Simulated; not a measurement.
# O2Au2Te, r2SCAN with spin-orbit coupling: a self-consistent calculation at fixed positions

Program: an electronic-structure code (development build), plane waves with its own PAW datasets. The cell is a known structure type with other elements put in, at an estimated volume. It was generated, and needn't be a real material.

## Input

Lengths are in Å, energies in eV and positions fractional. Keys for the starting density, mixing and convergence are left out.

```yaml
crystal:
  lattice:
    - [0.0, 3.712945, 0.0]
    - [3.712945, 0.0, 0.0]
    - [1.856473, 1.856473, -5.875912]
  atoms:
    - { symbol: O, position: [0.25, 0.75, 0.5] }
    - { symbol: O, position: [0.75, 0.25, 0.5] }
    - { symbol: Au, position: [0.33996, 0.33996, 0.32008] }
    - { symbol: Au, position: [0.66004, 0.66004, 0.67992] }
    - { symbol: Te, position: [0.0, 0.0, 0.0] }
kpoints:
  mp_grid: { grid: [5, 5, 3], shift: [0.5, 0.5, 0.5] }
magnetization:
  noncollinear: true
  spin_orbit: true
scf:
  occupations: { method: fermi_dirac, width: 0.0844 }
hamiltonian:
  pseudopotentials: { kind: paw_fr }
  xc: r2scan
basis:
  ecutwfc: 500
```

## Result

- Free energy: -34389.6664 eV per cell, -6877.9333 eV per atom (its zero depends on the PAW datasets)
- Energy extrapolated to zero smearing: -34389.6297 eV per cell
- Valence electrons: 66
- k-points at the start of the run: 24
- Spin: spinor wavefunctions, with every site's spin moment under 0.01 μB

Electrons near each atom are the smooth valence density's integral over a sphere (radii in Å: O 0.95, Au 1.40, Te 1.40). The spheres may overlap, only waves up to 11 Å⁻¹ are summed, and the values aren't ionic charges.

| Atom | Electrons |
|---|---|
| O 1 | 5.63 |
| O 2 | 5.63 |
| Au 3 | 17.88 |
| Au 4 | 17.88 |
| Te 5 | 13.89 |

Long-wave Fourier components of the smooth valence density, as its integral over the cell times exp(-iG·r), in electrons:

| h k l | d, Å | Re | Im |
|---|---|---|---|
| 0 0 1 | 5.876 | -11.6 | 0.00 |
| 0 1 0 | 3.540 | -3.57 | 0.00 |
| 0 1 1 | 3.540 | -3.57 | 0.00 |
| 1 0 0 | 3.540 | -3.57 | 0.00 |
| 1 0 1 | 3.540 | -3.57 | 0.00 |
| 0 0 2 | 2.938 | 3.12 | 0.00 |
| 0 1 2 | 2.695 | 29.3 | 0.00 |
| 0 1 -1 | 2.695 | 29.3 | 0.00 |
| 1 0 2 | 2.695 | 29.3 | 0.00 |
| 1 0 -1 | 2.695 | 29.3 | 0.00 |
| 1 -1 0 | 2.625 | 20.8 | 0.00 |
| 1 1 1 | 2.625 | 20.8 | 0.00 |
| 1 -1 1 | 2.397 | 6.99 | 0.00 |
| 1 1 0 | 2.397 | 6.99 | 0.00 |

This state isn't known to be the ground state.
